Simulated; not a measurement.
# Bi4Fe4O12, PBE +U: a self-consistent calculation at fixed positions

Program: an electronic-structure code (development build), plane waves with its own PAW datasets. The cell matches entry 4336775 of the Crystallography Open Database, at 0.971 times its volume per atom.

## Input

Lengths are in Å, energies in eV and positions fractional. Keys for the starting density, mixing and convergence are left out.

```yaml
crystal:
  lattice:
    - [2.76244502, 1.59490192, 4.57859127]
    - [-5.52489003, 3.18980383, 9.15718254]
    - [0.0, -3.18980383, 4.57859127]
  atoms:
    - { symbol: Bi, position: [0.0, 0.0, 0.0] }
    - { symbol: Bi, position: [0.0, 0.5, 0.0] }
    - { symbol: Bi, position: [0.5, 0.25, 0.5] }
    - { symbol: Bi, position: [0.5, 0.75, 0.5] }
    - { symbol: Fe, position: [0.2208, 0.1104, 0.2208] }
    - { symbol: Fe, position: [0.2208, 0.6104, 0.2208] }
    - { symbol: Fe, position: [0.7208, 0.3604, 0.7208] }
    - { symbol: Fe, position: [0.7208, 0.8604, 0.7208] }
    - { symbol: O, position: [0.3977, 0.26155, 0.9343] }
    - { symbol: O, position: [0.3977, 0.76155, 0.9343] }
    - { symbol: O, position: [0.9343, 0.19885, 0.5231] }
    - { symbol: O, position: [0.9343, 0.69885, 0.5231] }
    - { symbol: O, position: [0.5231, 0.46715, 0.3977] }
    - { symbol: O, position: [0.5231, 0.96715, 0.3977] }
    - { symbol: O, position: [0.4343, 0.01155, 0.8977] }
    - { symbol: O, position: [0.4343, 0.51155, 0.8977] }
    - { symbol: O, position: [0.0231, 0.44885, 0.4343] }
    - { symbol: O, position: [0.0231, 0.94885, 0.4343] }
    - { symbol: O, position: [0.8977, 0.21715, 0.0231] }
    - { symbol: O, position: [0.8977, 0.71715, 0.0231] }
kpoints:
  mp_grid: { grid: [4, 2, 4], shift: [0.0, 0.5, 0.0] }
magnetization:
  spin_polarized: true
scf:
  occupations: { method: fermi_dirac }
hamiltonian:
  pseudopotentials: { kind: paw }
  xc: pbe
  hubbard: { projectors: atomic, sites: [{ species: Fe, l: d, u_eff: 6.19 }] }
basis:
  ecutwfc: 420
```

## Result

- Free energy: -74299.7022 eV per cell, -3714.9851 eV per atom (its zero depends on the PAW datasets)
- Energy extrapolated to zero smearing: -74299.7022 eV per cell
- Valence electrons: 196
- k-points at the start of the run: 16 (the crystal's symmetry wasn't imposed)
- Spin: collinear
- Total spin moment of the cell: about 0.0 μB

Electrons near each atom are the smooth valence density's integral over a sphere (radii in Å: Bi 1.40, Fe 1.40, O 0.95). The spheres may overlap, only waves up to 11 Å⁻¹ are summed, and the values aren't ionic charges. The spin moments are the program's own, from other spheres that don't overlap.

| Atom | Electrons | Spin moment, μB |
|---|---|---|
| Bi 1 | 12.71 | 0.00 |
| Bi 2 | 12.71 | 0.00 |
| Bi 3 | 12.71 | 0.00 |
| Bi 4 | 12.71 | 0.00 |
| Fe 5 | 15.98 | 3.77 |
| Fe 6 | 15.98 | 3.77 |
| Fe 7 | 15.98 | -3.77 |
| Fe 8 | 15.98 | -3.77 |
| O 9 | 5.72 | 0.04 |
| O 10 | 5.72 | 0.04 |
| O 11 | 5.72 | 0.04 |
| O 12 | 5.72 | 0.04 |
| O 13 | 5.72 | 0.04 |
| O 14 | 5.72 | 0.04 |
| O 15 | 5.72 | -0.04 |
| O 16 | 5.72 | -0.04 |
| O 17 | 5.72 | -0.04 |
| O 18 | 5.72 | -0.04 |
| O 19 | 5.72 | -0.04 |
| O 20 | 5.72 | -0.04 |

Long-wave Fourier components of the smooth valence density, as its integral over the cell times exp(-iG·r), in electrons:

| h k l | d, Å | Re | Im |
|---|---|---|---|
| 1 2 0 | 3.926 | -19.6 | -31.5 |
| 0 2 1 | 3.926 | -19.6 | -31.5 |
| 1 0 1 | 3.926 | -19.6 | -31.5 |
| 1 2 2 | 2.790 | 52.3 | 16.6 |
| 2 2 1 | 2.790 | 52.3 | 16.6 |
| 1 4 1 | 2.790 | 52.3 | 16.6 |
| 1 0 -1 | 2.762 | 52.2 | 0.00 |
| 0 2 -1 | 2.762 | 52.2 | 0.00 |
| 1 -2 0 | 2.762 | 52.2 | 0.00 |
| 2 2 0 | 2.365 | 17.3 | -13.3 |
| 0 2 2 | 2.365 | -17.3 | 13.3 |
| 1 4 0 | 2.365 | -17.3 | 13.3 |
| 1 0 2 | 2.365 | 17.3 | -13.3 |
| 2 0 1 | 2.365 | -17.3 | 13.3 |

This state isn't known to be the ground state.
